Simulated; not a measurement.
# Mg3Tl3Ce3, PBE: a self-consistent calculation at fixed positions

Program: an electronic-structure code (development build), plane waves with its own PAW datasets. The cell is strained, with displaced atoms. It was generated, and needn't be a real material.

## Input

Lengths are in Å, energies in eV and positions fractional. Keys for the starting density, mixing and convergence are left out.

```yaml
crystal:
  lattice:
    - [4.006721, 6.727388, 0.036325]
    - [-3.850313, 6.637086, -0.09623]
    - [0.081123, -0.021167, 4.743266]
  atoms:
    - { symbol: Mg, position: [0.743816, 0.268552, 0.502875] }
    - { symbol: Mg, position: [0.252026, 0.003596, 0.505111] }
    - { symbol: Mg, position: [0.996568, 0.758897, 0.511702] }
    - { symbol: Tl, position: [0.006454, 0.011401, 0.983242] }
    - { symbol: Tl, position: [0.673928, 0.660056, 0.497569] }
    - { symbol: Tl, position: [0.349538, 0.319231, 0.500988] }
    - { symbol: Ce, position: [0.434163, 0.572784, 0.005562] }
    - { symbol: Ce, position: [0.563741, 0.006921, 0.990295] }
    - { symbol: Ce, position: [0.993243, 0.419654, 0.989502] }
kpoints:
  mp_grid: { grid: [3, 3, 4], shift: [0.0, 0.0, 0.5] }
magnetization:
  spin_polarized: false
scf:
  occupations: { method: fermi_dirac }
  lower_state_search: "off"
hamiltonian:
  pseudopotentials: { kind: paw }
  xc: pbe
basis:
  ecutwfc: 420
```

## Result

- Free energy: -59832.4686 eV per cell, -6648.0521 eV per atom (its zero depends on the PAW datasets)
- Energy extrapolated to zero smearing: -59832.0098 eV per cell
- Valence electrons: 105
- k-points at the start of the run: 18
- Spin: not polarised

Electrons near each atom are the smooth valence density's integral over a sphere (radii in Å: Mg 1.40, Tl 1.40, Ce 1.40). The spheres may overlap, only waves up to 11 Å⁻¹ are summed, and the values aren't ionic charges.

| Atom | Electrons |
|---|---|
| Mg 1 | 8.94 |
| Mg 2 | 8.92 |
| Mg 3 | 8.86 |
| Tl 4 | 11.43 |
| Tl 5 | 11.51 |
| Tl 6 | 11.49 |
| Ce 7 | 9.29 |
| Ce 8 | 9.29 |
| Ce 9 | 9.29 |

Long-wave Fourier components of the smooth valence density, as its integral over the cell times exp(-iG·r), in electrons:

| h k l | d, Å | Re | Im |
|---|---|---|---|
| 1 0 0 | 6.840 | -0.06 | 0.91 |
| 0 1 0 | 6.701 | 1.49 | -2.52 |
| 1 1 0 | 6.681 | 1.73 | -3.19 |
| 0 0 1 | 4.741 | -11.7 | 2.73 |
| 1 0 1 | 3.943 | 5.11 | 0.82 |
| 0 1 -1 | 3.934 | 4.60 | -1.97 |
| 1 -1 0 | 3.926 | 11.5 | -8.95 |
| 2 1 0 | 3.913 | 11.8 | 2.46 |
| 1 1 -1 | 3.884 | 4.95 | -1.46 |
| 1 0 -1 | 3.852 | 4.92 | -2.77 |
| 1 1 1 | 3.849 | 4.24 | -1.14 |
| 1 2 0 | 3.836 | 8.07 | -3.77 |
| 0 1 1 | 3.810 | 4.68 | 0.97 |
| 2 0 0 | 3.420 | 6.44 | 0.92 |

This state isn't known to be the ground state.
